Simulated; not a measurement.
# Tb2Te2, PBE: a self-consistent calculation at fixed positions

Program: an electronic-structure code (development build), plane waves with its own PAW datasets. The cell matches entry 1527629 of the Crystallography Open Database, at 1.005 times its volume per atom.

## Input

Lengths are in Å, energies in eV and positions fractional. Keys for the starting density, mixing and convergence are left out.

```yaml
crystal:
  lattice:
    - [0.0, 3.07397704, 3.07397704]
    - [6.14795408, 0.0, 6.14795408]
    - [3.07397704, 3.07397704, 0.0]
  atoms:
    - { symbol: Tb, position: [0.0, 0.0, 0.0], spin: 6.0 }
    - { symbol: Tb, position: [0.0, 0.5, 0.0], spin: -6.0 }
    - { symbol: Te, position: [0.5, 0.25, 0.5], spin: 0.0 }
    - { symbol: Te, position: [0.5, 0.75, 0.5], spin: 0.0 }
kpoints:
  mp_grid: { grid: [5, 3, 5], shift: [0.5, 0.5, 0.5] }
magnetization:
  spin_polarized: true
scf:
  occupations: { method: fermi_dirac }
hamiltonian:
  pseudopotentials: { kind: paw }
  xc: pbe
basis:
  ecutwfc: 420
```

## Result

- Free energy: -33853.3207 eV per cell, -8463.3302 eV per atom (its zero depends on the PAW datasets)
- Energy extrapolated to zero smearing: -33853.1115 eV per cell
- Valence electrons: 70
- k-points at the start of the run: 38 (the crystal's symmetry wasn't imposed)
- Spin: collinear
- Total spin moment of the cell: about 0.0 μB

Electrons near each atom are the smooth valence density's integral over a sphere (radii in Å: Tb 1.40, Te 1.40). The spheres may overlap, only waves up to 11 Å⁻¹ are summed, and the values aren't ionic charges. The spin moments are the program's own, from other spheres that don't overlap.

| Atom | Electrons | Spin moment, μB |
|---|---|---|
| Tb 1 | 16.82 | 5.64 |
| Tb 2 | 16.82 | -5.64 |
| Te 3 | 14.31 | 0.00 |
| Te 4 | 14.31 | 0.00 |

Long-wave Fourier components of the smooth valence density, as its integral over the cell times exp(-iG·r), in electrons:

| h k l | d, Å | Re | Im |
|---|---|---|---|
| 0 2 0 | 3.550 | 4.44 | 0.00 |
| 1 0 0 | 3.550 | 4.44 | 0.00 |
| 1 2 1 | 3.550 | 4.44 | 0.00 |
| 0 0 1 | 3.550 | 4.43 | 0.00 |
| 0 2 1 | 3.074 | 42.8 | 0.00 |
| 1 0 1 | 3.074 | 42.8 | 0.00 |
| 1 2 0 | 3.074 | 42.8 | 0.00 |
| 0 2 -1 | 2.174 | 30.4 | 0.00 |
| 1 0 -1 | 2.174 | 30.4 | 0.00 |
| 1 2 2 | 2.174 | 30.4 | 0.00 |
| 1 4 1 | 2.174 | 30.4 | 0.00 |
| 1 -2 0 | 2.174 | 30.4 | 0.00 |
| 2 2 1 | 2.174 | 30.4 | 0.00 |
| 0 2 2 | 1.854 | 3.21 | 0.00 |

This state isn't known to be the ground state. An open f shell has many self-consistent states, and a run often ends in a higher one.
